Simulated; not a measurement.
# Bi2O6Al2, PBE: a self-consistent calculation at fixed positions

Program: an electronic-structure code (development build), plane waves with its own PAW datasets. The cell is strained, with displaced atoms. It was generated, and needn't be a real material.

## Input

Lengths are in Å, energies in eV and positions fractional. Keys for the starting density, mixing and convergence are left out.

```yaml
crystal:
  lattice:
    - [2.746107, 4.736303, 0.034767]
    - [-2.450848, 4.565835, 0.011883]
    - [-0.079414, -3.078343, 4.26327]
  atoms:
    - { symbol: Bi, position: [0.002657, 0.956132, 0.984341] }
    - { symbol: Bi, position: [0.502767, 0.549136, 0.503677] }
    - { symbol: O, position: [0.502499, 0.444938, 0.869273] }
    - { symbol: O, position: [0.927556, 0.501904, 0.905629] }
    - { symbol: O, position: [0.426052, 0.992135, 0.864278] }
    - { symbol: O, position: [0.455493, 0.955223, 0.374881] }
    - { symbol: O, position: [0.959354, 0.973911, 0.361761] }
    - { symbol: O, position: [0.951264, 0.427437, 0.339079] }
    - { symbol: Al, position: [0.232576, 0.22438, 0.640729] }
    - { symbol: Al, position: [0.77959, 0.701854, 0.199822] }
kpoints:
  mp_grid: { grid: [4, 4, 4], shift: [0.5, 0.5, 0.5] }
magnetization:
  spin_polarized: false
scf:
  occupations: { method: fermi_dirac }
  lower_state_search: "off"
hamiltonian:
  pseudopotentials: { kind: paw }
  xc: pbe
basis:
  ecutwfc: 420
```

## Result

- Free energy: -29274.3557 eV per cell, -2927.4356 eV per atom (its zero depends on the PAW datasets)
- Energy extrapolated to zero smearing: -29274.3557 eV per cell
- Valence electrons: 72
- k-points at the start of the run: 32
- Spin: not polarised

Electrons near each atom are the smooth valence density's integral over a sphere (radii in Å: Bi 1.40, O 0.95, Al 1.40). The spheres may overlap, only waves up to 11 Å⁻¹ are summed, and the values aren't ionic charges.

| Atom | Electrons |
|---|---|
| Bi 1 | 12.90 |
| Bi 2 | 12.90 |
| O 3 | 5.78 |
| O 4 | 5.86 |
| O 5 | 5.87 |
| O 6 | 5.83 |
| O 7 | 5.90 |
| O 8 | 6.00 |
| Al 9 | 4.55 |
| Al 10 | 5.54 |

Long-wave Fourier components of the smooth valence density, as its integral over the cell times exp(-iG·r), in electrons:

| h k l | d, Å | Re | Im |
|---|---|---|---|
| 1 0 0 | 4.397 | 0.09 | 1.47 |
| 1 1 -1 | 4.353 | 0.54 | 4.59 |
| 0 0 1 | 4.279 | 1.11 | -0.37 |
| 0 1 0 | 4.168 | 0.48 | 4.38 |
| 1 1 0 | 3.780 | 8.92 | -8.10 |
| 1 0 -1 | 3.748 | 10.7 | 8.63 |
| 0 1 -1 | 3.639 | 7.46 | 3.87 |
| 2 1 -1 | 2.737 | 6.61 | 0.63 |
| 1 0 1 | 2.658 | 11.5 | -7.01 |
| 1 1 -2 | 2.628 | 7.56 | 4.16 |
| 1 -1 0 | 2.594 | 5.49 | -4.26 |
| 0 1 1 | 2.592 | 6.66 | -4.92 |
| 1 2 -1 | 2.586 | 4.05 | 0.69 |
| 2 1 0 | 2.320 | -0.13 | 4.09 |

This state isn't known to be the ground state.
